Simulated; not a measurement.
# Ir13Co, a composed functional: a self-consistent calculation at fixed positions

Program: an electronic-structure code (development build), plane waves with its own PAW datasets. The cell is a known structure type with other elements put in, at an estimated volume. It was generated, and needn't be a real material.

## Input

Lengths are in Å, energies in eV and positions fractional. Keys for the starting density, mixing and convergence are left out.

```yaml
crystal:
  lattice:
    - [3.584052, 3.685223, 3.910973]
    - [3.584052, -3.685223, 3.910973]
    - [2.923656, 0.0, -3.910973]
  atoms:
    - { symbol: Ir, position: [0.3755, 0.7805, 0.322] }
    - { symbol: Ir, position: [0.2195, 0.6245, 0.678] }
    - { symbol: Ir, position: [0.6245, 0.2195, 0.678] }
    - { symbol: Ir, position: [0.7805, 0.3755, 0.322] }
    - { symbol: Co, position: [0.0, 0.0, 0.5] }
    - { symbol: Ir, position: [0.353, 0.0, 0.8] }
    - { symbol: Ir, position: [0.0, 0.647, 0.2] }
    - { symbol: Ir, position: [0.647, 0.0, 0.2] }
    - { symbol: Ir, position: [0.0, 0.353, 0.8] }
    - { symbol: Ir, position: [0.219, 0.219, 0.361] }
    - { symbol: Ir, position: [0.781, 0.781, 0.639] }
    - { symbol: Ir, position: [0.611, 0.611, 0.93] }
    - { symbol: Ir, position: [0.389, 0.389, 0.07] }
    - { symbol: Ir, position: [0.0, 0.0, 0.0] }
kpoints:
  mp_grid: { grid: [3, 3, 4], shift: [0.5, 0.5, 0.5] }
magnetization:
  spin_polarized: false
scf:
  occupations: { method: fermi_dirac }
  lower_state_search: "off"
hamiltonian:
  pseudopotentials: { kind: paw }
  xc: { exchange: r2scan, correlation: pbesol }
basis:
  ecutwfc: 500
```

## Result

- Free energy: -160635.7106 eV per cell, -11473.9793 eV per atom (its zero depends on the PAW datasets)
- Energy extrapolated to zero smearing: -160635.4595 eV per cell
- Valence electrons: 238
- k-points at the start of the run: 12
- Spin: not polarised

Electrons near each atom are the smooth valence density's integral over a sphere (radii in Å: Ir 1.40, Co 1.39). The spheres may overlap, only waves up to 11 Å⁻¹ are summed, and the values aren't ionic charges.

| Atom | Electrons |
|---|---|
| Ir 1 | 16.35 |
| Ir 2 | 16.35 |
| Ir 3 | 16.35 |
| Ir 4 | 16.35 |
| Co 5 | 17.79 |
| Ir 6 | 16.48 |
| Ir 7 | 16.48 |
| Ir 8 | 16.48 |
| Ir 9 | 16.48 |
| Ir 10 | 16.37 |
| Ir 11 | 16.37 |
| Ir 12 | 16.61 |
| Ir 13 | 16.61 |
| Ir 14 | 16.49 |

Long-wave Fourier components of the smooth valence density, as its integral over the cell times exp(-iG·r), in electrons:

| h k l | d, Å | Re | Im |
|---|---|---|---|
| 0 1 0 | 6.018 | 9.89 | 0.00 |
| 1 0 0 | 6.018 | 9.89 | 0.00 |
| 1 1 0 | 5.212 | 5.68 | 0.00 |
| 0 0 1 | 4.798 | -1.26 | 0.00 |
| 0 1 -1 | 3.965 | -12.9 | 0.00 |
| 1 0 -1 | 3.965 | -12.9 | 0.00 |
| 1 1 -1 | 3.911 | -8.17 | 0.00 |
| 1 -1 0 | 3.685 | 5.36 | 0.00 |
| 0 1 1 | 3.569 | -13.3 | 0.00 |
| 1 0 1 | 3.569 | -13.3 | 0.00 |
| 1 1 1 | 3.242 | -1.49 | 0.00 |
| 1 2 0 | 3.143 | 2.79 | 0.00 |
| 2 1 0 | 3.143 | 2.79 | 0.00 |
| 0 2 0 | 3.009 | 3.79 | 0.00 |

This state isn't known to be the ground state.
